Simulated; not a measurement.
# Ce2Cr2Ge6, a composed functional: a self-consistent calculation at fixed positions

Program: an electronic-structure code (development build), plane waves with its own PAW datasets. The cell is a slab in vacuum. It was generated, and needn't be a real material.

## Input

Lengths are in Å, energies in eV and positions fractional. Keys for the starting density, mixing and convergence are left out.

```yaml
crystal:
  lattice:
    - [6.260987, 0.0, 0.0]
    - [3.334705, 7.730138, 0.0]
    - [0.0, 0.0, 19.80917633]
  atoms:
    - { symbol: Ce, position: [0.5598, 0.577776, 0.47448052] }
    - { symbol: Ce, position: [0.291086, 0.141435, 0.44554094] }
    - { symbol: Cr, position: [0.907208, 0.880253, 0.46284284] }
    - { symbol: Cr, position: [0.795956, 0.113045, 0.54152088] }
    - { symbol: Ge, position: [0.233256, 0.88158, 0.55258269] }
    - { symbol: Ge, position: [0.994151, 0.347013, 0.56830743] }
    - { symbol: Ge, position: [0.752226, 0.169973, 0.42909407] }
    - { symbol: Ge, position: [0.381061, 0.356823, 0.57090594] }
    - { symbol: Ge, position: [0.650983, 0.911632, 0.54479638] }
    - { symbol: Ge, position: [0.095496, 0.539959, 0.49067164] }
kpoints:
  mp_grid: { grid: [3, 3, 1], shift: [0.0, 0.5, 0.0] }
magnetization:
  spin_polarized: false
scf:
  occupations: { method: fermi_dirac }
  lower_state_search: standard
hamiltonian:
  pseudopotentials: { kind: paw }
  xc: { exchange: r2scan, correlation: pbe }
efield:
  axis: 3
  dipole_correction: true
  amplitude: 0.03
basis:
  ecutwfc: 500
```

## Result

- Free energy: -45749.9554 eV per cell, -4574.9955 eV per atom (its zero depends on the PAW datasets)
- Energy extrapolated to zero smearing: -45749.6879 eV per cell
- Valence electrons: 136
- k-points at the start of the run: 5
- Spin: not polarised

Electrons near each atom are the smooth valence density's integral over a sphere (radii in Å: Ce 1.40, Cr 1.40, Ge 1.40). The spheres may overlap, only waves up to 11 Å⁻¹ are summed, and the values aren't ionic charges.

| Atom | Electrons |
|---|---|
| Ce 1 | 9.23 |
| Ce 2 | 9.28 |
| Cr 3 | 13.46 |
| Cr 4 | 13.59 |
| Ge 5 | 12.79 |
| Ge 6 | 12.93 |
| Ge 7 | 13.17 |
| Ge 8 | 12.93 |
| Ge 9 | 13.20 |
| Ge 10 | 13.03 |

Long-wave Fourier components of the smooth valence density, as its integral over the cell times exp(-iG·r), in electrons:

| h k l | d, Å | Re | Im |
|---|---|---|---|
| 0 0 1 | 19.809 | -127 | 7.99 |
| 0 0 2 | 9.905 | 103 | -14.5 |
| 0 1 0 | 7.730 | 15.6 | -16.2 |
| 0 1 1 | 7.201 | -13.0 | 10.5 |
| 0 1 -1 | 7.201 | -16.2 | 16.0 |
| 0 0 3 | 6.603 | -69.9 | 18.4 |
| 0 1 2 | 6.094 | 8.64 | -1.37 |
| 0 1 -2 | 6.094 | 14.8 | -9.35 |
| 1 1 0 | 5.856 | 4.02 | 22.4 |
| 1 0 0 | 5.749 | 11.3 | 8.67 |
| 1 1 1 | 5.615 | -1.10 | -25.3 |
| 1 1 -1 | 5.615 | -5.91 | -17.4 |
| 1 0 1 | 5.521 | -5.06 | -8.86 |
| 1 0 -1 | 5.521 | -17.0 | -7.73 |

This state isn't known to be the ground state.
